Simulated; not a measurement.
# KNaSeBr6, a composed functional: a self-consistent calculation at fixed positions

Program: an electronic-structure code (development build), plane waves with its own PAW datasets. The cell is a crystal's, with a point defect. It was generated, and needn't be a real material.

## Input

Lengths are in Å, energies in eV and positions fractional. Keys for the starting density, mixing and convergence are left out.

```yaml
crystal:
  lattice:
    - [0.036765, 5.143746, 5.055204]
    - [5.224585, 0.0951, 4.996869]
    - [5.239009, 5.099834, 0.080676]
  atoms:
    - { symbol: K, position: [0.250025, 0.24679, 0.274699] }
    - { symbol: Na, position: [0.714663, 0.731639, 0.782554] }
    - { symbol: Se, position: [0.005387, 0.973235, 0.020578] }
    - { symbol: Br, position: [0.757901, 0.258151, 0.236908] }
    - { symbol: Br, position: [0.242995, 0.759506, 0.246961] }
    - { symbol: Br, position: [0.242885, 0.752078, 0.743093] }
    - { symbol: Br, position: [0.751714, 0.206121, 0.822333] }
    - { symbol: Br, position: [0.248791, 0.258701, 0.767336] }
    - { symbol: Br, position: [0.725643, 0.754854, 0.248191] }
kpoints:
  mp_grid: { grid: [2, 2, 2], shift: [0, 0, 0] }
magnetization:
  spin_polarized: false
scf:
  occupations: { method: fermi_dirac, width: 0.0909 }
hamiltonian:
  pseudopotentials: { kind: paw }
  xc:
    exchange: pbe
    correlation: pbe
    exx: [{ coeff: 0.265, omega: 0.556 }, { coeff: 0.084 }]
basis:
  ecutwfc: 420
```

## Result

The hybrid ran on the mesh above. Its free energy and density were then corrected to a 3×3×3 mesh, by adding the change that a PBE run showed between the two meshes.

- Free energy: -25211.7978 eV per cell, -2801.3109 eV per atom (its zero depends on the PAW datasets)
- Valence electrons: 76
- k-points at the start of the run: 8
- Spin: not polarised

Electrons near each atom are the smooth valence density's integral over a sphere (radii in Å: K 1.40, Na 1.40, Se 1.40, Br 1.40). The spheres may overlap, only waves up to 11 Å⁻¹ are summed, and the values aren't ionic charges.

| Atom | Electrons |
|---|---|
| K 1 | 7.79 |
| Na 2 | 8.05 |
| Se 3 | 15.00 |
| Br 4 | 6.06 |
| Br 5 | 6.17 |
| Br 6 | 6.05 |
| Br 7 | 6.22 |
| Br 8 | 6.05 |
| Br 9 | 6.08 |

Long-wave Fourier components of the smooth valence density, as its integral over the cell times exp(-iG·r), in electrons:

| h k l | d, Å | Re | Im |
|---|---|---|---|
| 1 1 1 | 5.959 | 15.1 | -0.62 |
| 1 0 0 | 5.903 | 12.3 | -0.20 |
| 0 0 1 | 5.830 | 17.8 | -1.85 |
| 0 1 0 | 5.809 | 14.5 | 2.97 |
| 0 1 1 | 5.213 | 9.17 | -0.24 |
| 1 0 1 | 5.073 | 9.46 | 1.69 |
| 1 1 0 | 4.984 | 9.10 | -0.40 |
| 1 1 2 | 3.654 | 17.2 | -2.60 |
| 1 -1 0 | 3.618 | 16.7 | -0.39 |
| 1 2 1 | 3.610 | 16.5 | 3.68 |
| 2 1 1 | 3.605 | 16.5 | 1.57 |
| 1 0 -1 | 3.595 | 15.9 | 6.15 |
| 0 1 -1 | 3.507 | 16.8 | 3.74 |
| 1 2 2 | 3.143 | 9.28 | 2.04 |

This state isn't known to be the ground state.
